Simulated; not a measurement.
# Cs2Cl6Re, PBE: a self-consistent calculation at fixed positions

Program: an electronic-structure code (development build), plane waves with its own PAW datasets. The cell is disordered. It was generated, and needn't be a real material.

## Input

Lengths are in Å, energies in eV and positions fractional. Keys for the starting density, mixing and convergence are left out.

```yaml
crystal:
  lattice:
    - [6.710096, 1.000732, 0.027696]
    - [-0.458145, 5.367619, -0.92135]
    - [-1.075599, 0.704071, 7.504007]
  atoms:
    - { symbol: Cs, position: [0.445113, 0.762799, 0.96696] }
    - { symbol: Cs, position: [0.717553, 0.213548, 0.622532] }
    - { symbol: Cl, position: [0.060598, 0.725237, 0.630704] }
    - { symbol: Cl, position: [0.948221, 0.693517, 0.961674] }
    - { symbol: Cl, position: [0.075392, 0.816423, 0.278142] }
    - { symbol: Cl, position: [0.749519, 0.688171, 0.35577] }
    - { symbol: Cl, position: [0.410125, 0.287296, 0.233863] }
    - { symbol: Cl, position: [0.402967, 0.66892, 0.436115] }
    - { symbol: Re, position: [0.988989, 0.313086, 0.201441] }
kpoints:
  mp_grid: { grid: [3, 4, 3], shift: [0.0, 0.5, 0.5] }
magnetization:
  spin_polarized: false
scf:
  occupations: { method: fermi_dirac }
  lower_state_search: "off"
hamiltonian:
  pseudopotentials: { kind: paw }
  xc: pbe
basis:
  ecutwfc: 420
```

## Result

- Free energy: -28684.8926 eV per cell, -3187.2103 eV per atom (its zero depends on the PAW datasets)
- Energy extrapolated to zero smearing: -28684.7122 eV per cell
- Valence electrons: 75
- k-points at the start of the run: 18
- Spin: not polarised

Electrons near each atom are the smooth valence density's integral over a sphere (radii in Å: Cs 1.40, Cl 1.28, Re 1.40). The spheres may overlap, only waves up to 11 Å⁻¹ are summed, and the values aren't ionic charges.

| Atom | Electrons |
|---|---|
| Cs 1 | 6.70 |
| Cs 2 | 6.69 |
| Cl 3 | 6.15 |
| Cl 4 | 6.13 |
| Cl 5 | 6.14 |
| Cl 6 | 6.14 |
| Cl 7 | 6.16 |
| Cl 8 | 6.15 |
| Re 9 | 12.95 |

Long-wave Fourier components of the smooth valence density, as the integral over the cell of the density times exp(-iG·r), in electrons:

| h k l | d, Å | Re | Im |
|---|---|---|---|
| 0 0 1 | 7.544 | -2.46 | -19.9 |
| 1 0 0 | 6.724 | 11.8 | 1.48 |
| 0 1 0 | 5.446 | -9.64 | 9.89 |
| 1 0 -1 | 5.344 | 7.58 | 3.30 |
| 1 0 1 | 4.748 | -0.38 | -8.82 |
| 0 1 -1 | 4.539 | 7.38 | -7.02 |
| 1 1 0 | 4.349 | 2.49 | -0.49 |
| 0 1 1 | 4.302 | -7.06 | 3.89 |
| 1 -1 0 | 4.125 | -7.02 | -0.25 |
| 1 1 -1 | 3.983 | 0.41 | -11.6 |
| 0 0 2 | 3.772 | -6.79 | -2.69 |
| 1 -1 -1 | 3.666 | -4.66 | 8.86 |
| 1 1 1 | 3.583 | -15.9 | 0.93 |
| 1 -1 1 | 3.574 | 3.99 | -4.56 |

This state isn't known to be the ground state.
